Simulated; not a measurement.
# Ta2Al2O8, PBE: a self-consistent calculation at fixed positions

Program: an electronic-structure code (development build), plane waves with its own PAW datasets. The cell is strained, with displaced atoms. It was generated, and needn't be a real material.

## Input

Lengths are in Å, energies in eV and positions fractional. Keys for the starting density, mixing and convergence are left out.

```yaml
crystal:
  lattice:
    - [0.028989, 3.681748, -0.003553]
    - [5.94499, -1.794293, 0.008348]
    - [1.923366, 0.020865, -6.214485]
  atoms:
    - { symbol: Ta, position: [0.088485, 0.213011, 0.758252] }
    - { symbol: Ta, position: [0.863023, 0.779315, 0.239476] }
    - { symbol: Al, position: [0.159763, 0.387373, 0.180131] }
    - { symbol: Al, position: [0.828714, 0.605848, 0.820357] }
    - { symbol: O, position: [0.189282, 0.288979, 0.464298] }
    - { symbol: O, position: [0.842281, 0.705745, 0.549907] }
    - { symbol: O, position: [0.264917, 0.520788, 0.869023] }
    - { symbol: O, position: [0.733993, 0.464058, 0.153586] }
    - { symbol: O, position: [0.048498, 0.124076, 0.116605] }
    - { symbol: O, position: [0.929417, 0.872059, 0.868369] }
    - { symbol: O, position: [0.60961, 0.286101, 0.823173] }
    - { symbol: O, position: [0.369444, 0.73828, 0.194513] }
kpoints:
  mp_grid: { grid: [5, 3, 3], shift: [0.5, 0.5, 0.0] }
magnetization:
  spin_polarized: false
scf:
  occupations: { method: fermi_dirac }
  lower_state_search: "off"
hamiltonian:
  pseudopotentials: { kind: paw }
  xc: pbe
basis:
  ecutwfc: 420
```

## Result

- Free energy: -25492.4452 eV per cell, -2124.3704 eV per atom (its zero depends on the PAW datasets)
- Energy extrapolated to zero smearing: -25492.4452 eV per cell
- Valence electrons: 80
- k-points at the start of the run: 23
- Spin: not polarised

Electrons near each atom are the smooth valence density's integral over a sphere (radii in Å: Ta 1.40, Al 1.40, O 0.95). The spheres may overlap, only waves up to 11 Å⁻¹ are summed, and the values aren't ionic charges.

| Atom | Electrons |
|---|---|
| Ta 1 | 11.93 |
| Ta 2 | 12.00 |
| Al 3 | 4.35 |
| Al 4 | 4.74 |
| O 5 | 5.82 |
| O 6 | 5.81 |
| O 7 | 5.89 |
| O 8 | 5.88 |
| O 9 | 5.87 |
| O 10 | 5.87 |
| O 11 | 5.89 |
| O 12 | 5.94 |

Long-wave Fourier components of the smooth valence density, as its integral over the cell times exp(-iG·r), in electrons:

| h k l | d, Å | Re | Im |
|---|---|---|---|
| 0 0 1 | 6.217 | 11.6 | 0.15 |
| 0 1 0 | 5.695 | -6.27 | -0.28 |
| 0 1 1 | 4.995 | 17.0 | -0.58 |
| 0 1 -1 | 3.692 | -13.9 | -0.66 |
| 1 0 0 | 3.518 | 17.7 | 1.48 |
| 1 -1 0 | 3.488 | 21.8 | 0.40 |
| 1 0 1 | 3.191 | 4.37 | 2.31 |
| 1 -1 -1 | 3.164 | 0.79 | 0.09 |
| 0 1 2 | 3.146 | 2.65 | -2.41 |
| 0 0 2 | 3.108 | -14.0 | 0.08 |
| 1 0 -1 | 2.947 | -4.82 | -0.97 |
| 0 2 1 | 2.937 | 9.52 | 1.08 |
| 1 -1 1 | 2.933 | -5.24 | 2.02 |
| 0 2 0 | 2.847 | -18.7 | 1.26 |

This state isn't known to be the ground state.
